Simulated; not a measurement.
# Pd4Sb4Se4, PBE: a self-consistent calculation at fixed positions

Program: an electronic-structure code (development build), plane waves with its own PAW datasets. The cell is a slab in vacuum. It was generated, and needn't be a real material.

## Input

Lengths are in Å, energies in eV and positions fractional. Keys for the starting density, mixing and convergence are left out.

```yaml
crystal:
  lattice:
    - [14.220774, 0.0, 0.0]
    - [0.023476, 6.343017, 0.0]
    - [0.0, 0.0, 19.09592955]
  atoms:
    - { symbol: Pd, position: [0.316699, 0.284249, 0.45850788] }
    - { symbol: Pd, position: [0.039998, 0.264735, 0.52743605] }
    - { symbol: Pd, position: [0.853104, 0.704415, 0.44512104] }
    - { symbol: Pd, position: [0.51879, 0.754875, 0.51022251] }
    - { symbol: Sb, position: [0.455145, 0.130677, 0.53792498] }
    - { symbol: Sb, position: [0.842232, 0.339955, 0.50259712] }
    - { symbol: Sb, position: [0.086368, 0.626308, 0.49812973] }
    - { symbol: Sb, position: [0.689758, 0.860155, 0.54253879] }
    - { symbol: Se, position: [0.34053, 0.614696, 0.49199242] }
    - { symbol: Se, position: [0.945051, 0.867099, 0.55487896] }
    - { symbol: Se, position: [0.2077, 0.12838, 0.53915455] }
    - { symbol: Se, position: [0.60112, 0.340733, 0.49690333] }
kpoints:
  mp_grid: { grid: [2, 3, 1], shift: [0.0, 0.0, 0.0] }
magnetization:
  spin_polarized: false
scf:
  occupations: { method: fermi_dirac }
  lower_state_search: "off"
hamiltonian:
  pseudopotentials: { kind: paw }
  xc: pbe
efield:
  axis: 3
  dipole_correction: true
basis:
  ecutwfc: 420
```

## Result

- Free energy: -75700.8000 eV per cell, -6308.4000 eV per atom (its zero depends on the PAW datasets)
- Energy extrapolated to zero smearing: -75700.6181 eV per cell
- Valence electrons: 196
- k-points at the start of the run: 4
- Spin: not polarised

Electrons near each atom are the smooth valence density's integral over a sphere (radii in Å: Pd 1.40, Sb 1.40, Se 1.40). The spheres may overlap, only waves up to 11 Å⁻¹ are summed, and the values aren't ionic charges.

| Atom | Electrons |
|---|---|
| Pd 1 | 17.37 |
| Pd 2 | 17.21 |
| Pd 3 | 17.06 |
| Pd 4 | 17.17 |
| Sb 5 | 13.00 |
| Sb 6 | 12.88 |
| Sb 7 | 12.94 |
| Sb 8 | 12.84 |
| Se 9 | 15.01 |
| Se 10 | 14.77 |
| Se 11 | 14.87 |
| Se 12 | 14.80 |

Long-wave Fourier components of the smooth valence density, as its integral over the cell times exp(-iG·r), in electrons:

| h k l | d, Å | Re | Im |
|---|---|---|---|
| 0 0 1 | 19.096 | -189 | 9.17 |
| 1 0 0 | 14.221 | 1.87 | -4.00 |
| 1 0 1 | 11.405 | -1.08 | 6.49 |
| 1 0 -1 | 11.405 | -0.64 | 2.36 |
| 0 0 2 | 9.548 | 170 | -17.1 |
| 1 0 2 | 7.927 | -1.45 | -9.45 |
| 1 0 -2 | 7.927 | -2.39 | -1.61 |
| 2 0 0 | 7.110 | 14.3 | 15.9 |
| 2 0 1 | 6.663 | -4.94 | -5.65 |
| 2 0 -1 | 6.663 | -23.7 | -22.9 |
| 0 0 3 | 6.365 | -141 | 22.9 |
| 0 1 0 | 6.343 | -7.01 | -3.77 |
| 0 1 1 | 6.020 | 9.83 | 17.0 |
| 0 1 -1 | 6.020 | 5.95 | -8.40 |

This state isn't known to be the ground state.
